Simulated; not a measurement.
# SiNi2, r2SCAN: a self-consistent calculation at fixed positions

Program: an electronic-structure code (development build), plane waves with its own PAW datasets. The cell is a known structure type with other elements put in, then strained and with its atoms displaced. It was generated, and needn't be a real material.

## Input

Lengths are in Å, energies in eV and positions fractional. Keys for the starting density, mixing and convergence are left out.

```yaml
crystal:
  lattice:
    - [3.345766, 0.020991, 0.043747]
    - [-1.654704, 2.866559, -0.023664]
    - [0.068585, -0.00324, 5.05421]
  atoms:
    - { symbol: Si, position: [0.014992, 0.990935, 0.949675] }
    - { symbol: Ni, position: [0.28712, 0.699738, 0.257064] }
    - { symbol: Ni, position: [0.67968, 0.397196, 0.718823] }
kpoints:
  mp_grid: { grid: [6, 6, 4], shift: [0.0, 0.0, 0.5] }
magnetization:
  spin_polarized: false
scf:
  occupations: { method: gaussian, width: 0.1686 }
  lower_state_search: "off"
hamiltonian:
  pseudopotentials: { kind: paw }
  xc: r2scan
basis:
  ecutwfc: 500
```

## Result

- Free energy: -12328.0915 eV per cell, -4109.3638 eV per atom (its zero depends on the PAW datasets)
- Energy extrapolated to zero smearing: -12328.0790 eV per cell
- Valence electrons: 40
- k-points at the start of the run: 72
- Spin: not polarised

Electrons near each atom are the smooth valence density's integral over a sphere (radii in Å: Si 1.40, Ni 1.38). The spheres may overlap, only waves up to 11 Å⁻¹ are summed, and the values aren't ionic charges.

| Atom | Electrons |
|---|---|
| Si 1 | 3.73 |
| Ni 2 | 17.33 |
| Ni 3 | 17.71 |

Long-wave Fourier components of the smooth valence density, as its integral over the cell times exp(-iG·r), in electrons:

| h k l | d, Å | Re | Im |
|---|---|---|---|
| 0 0 1 | 5.053 | -1.40 | 0.51 |
| 1 0 0 | 2.908 | -7.84 | -1.01 |
| 0 1 0 | 2.877 | -13.9 | 4.75 |
| 1 -1 0 | 2.876 | -13.1 | -6.32 |
| 1 0 1 | 2.545 | -21.6 | -3.90 |
| 0 0 2 | 2.526 | -23.5 | -3.28 |
| 1 -1 1 | 2.525 | 19.8 | 10.2 |
| 0 1 -1 | 2.502 | -16.5 | 6.69 |
| 0 1 1 | 2.498 | 21.4 | -4.73 |
| 1 0 -1 | 2.496 | 24.4 | 0.50 |
| 1 -1 -1 | 2.474 | -16.9 | -6.30 |
| 1 0 2 | 1.929 | 10.6 | 2.79 |
| 1 -1 2 | 1.921 | 6.27 | 3.96 |
| 0 1 -2 | 1.900 | 13.6 | -6.67 |

This state isn't known to be the ground state.
